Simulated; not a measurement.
# CaCl6Ti, PBE: a self-consistent calculation at fixed positions

Program: an electronic-structure code (development build), plane waves with its own PAW datasets. The cell is a known structure type with other elements put in, at an estimated volume. It was generated, and needn't be a real material.

## Input

Lengths are in Å, energies in eV and positions fractional. Keys for the starting density, mixing and convergence are left out.

```yaml
crystal:
  lattice:
    - [3.598008, 2.077306, 5.87552]
    - [-3.598008, 2.077306, 5.87552]
    - [-3.598008, -6.231929, 0.0]
  atoms:
    - { symbol: Ca, position: [0.0, 0.5, 0.5] }
    - { symbol: Cl, position: [0.468, 0.724, 0.234] }
    - { symbol: Cl, position: [0.958, 0.234, 0.724] }
    - { symbol: Cl, position: [0.958, 0.234, 0.234] }
    - { symbol: Cl, position: [0.532, 0.276, 0.766] }
    - { symbol: Cl, position: [0.042, 0.766, 0.766] }
    - { symbol: Cl, position: [0.042, 0.766, 0.276] }
    - { symbol: Ti, position: [0.0, 0.0, 0.0] }
kpoints:
  mp_grid: { grid: [4, 3, 3], shift: [0.5, 0.0, 0.0] }
magnetization:
  spin_polarized: false
scf:
  occupations: { method: fermi_dirac, width: 0.0219 }
  lower_state_search: "off"
hamiltonian:
  pseudopotentials: { kind: paw }
  xc: pbe
basis:
  ecutwfc: 420
```

## Result

- Free energy: -10807.0153 eV per cell, -1350.8769 eV per atom (its zero depends on the PAW datasets)
- Energy extrapolated to zero smearing: -10807.0153 eV per cell
- Valence electrons: 64
- k-points at the start of the run: 18
- Spin: not polarised

Electrons near each atom are the smooth valence density's integral over a sphere (radii in Å: Ca 1.40, Cl 1.28, Ti 1.40). The spheres may overlap, only waves up to 11 Å⁻¹ are summed, and the values aren't ionic charges.

| Atom | Electrons |
|---|---|
| Ca 1 | 8.40 |
| Cl 2 | 6.22 |
| Cl 3 | 6.22 |
| Cl 4 | 6.22 |
| Cl 5 | 6.22 |
| Cl 6 | 6.22 |
| Cl 7 | 6.22 |
| Ti 8 | 10.79 |

Long-wave Fourier components of the smooth valence density, as its integral over the cell times exp(-iG·r), in electrons:

| h k l | d, Å | Re | Im |
|---|---|---|---|
| 0 0 1 | 5.875 | 2.43 | 0.00 |
| 1 0 -1 | 5.875 | 2.43 | 0.00 |
| 0 1 0 | 5.875 | 2.43 | 0.00 |
| 1 1 0 | 5.875 | 14.5 | 0.00 |
| 1 0 0 | 5.088 | 27.5 | 0.00 |
| 0 1 1 | 5.088 | 27.5 | 0.00 |
| 1 1 -1 | 5.088 | 27.5 | 0.00 |
| 0 1 -1 | 3.598 | 5.61 | 0.00 |
| 1 0 -2 | 3.598 | 5.61 | 0.00 |
| 1 -1 -1 | 3.598 | 5.61 | 0.00 |
| 2 1 -1 | 3.598 | 6.32 | 0.00 |
| 1 1 1 | 3.598 | 6.32 | 0.00 |
| 1 2 0 | 3.598 | 6.32 | 0.00 |
| 1 -1 0 | 3.068 | -1.14 | 0.00 |

This state isn't known to be the ground state.
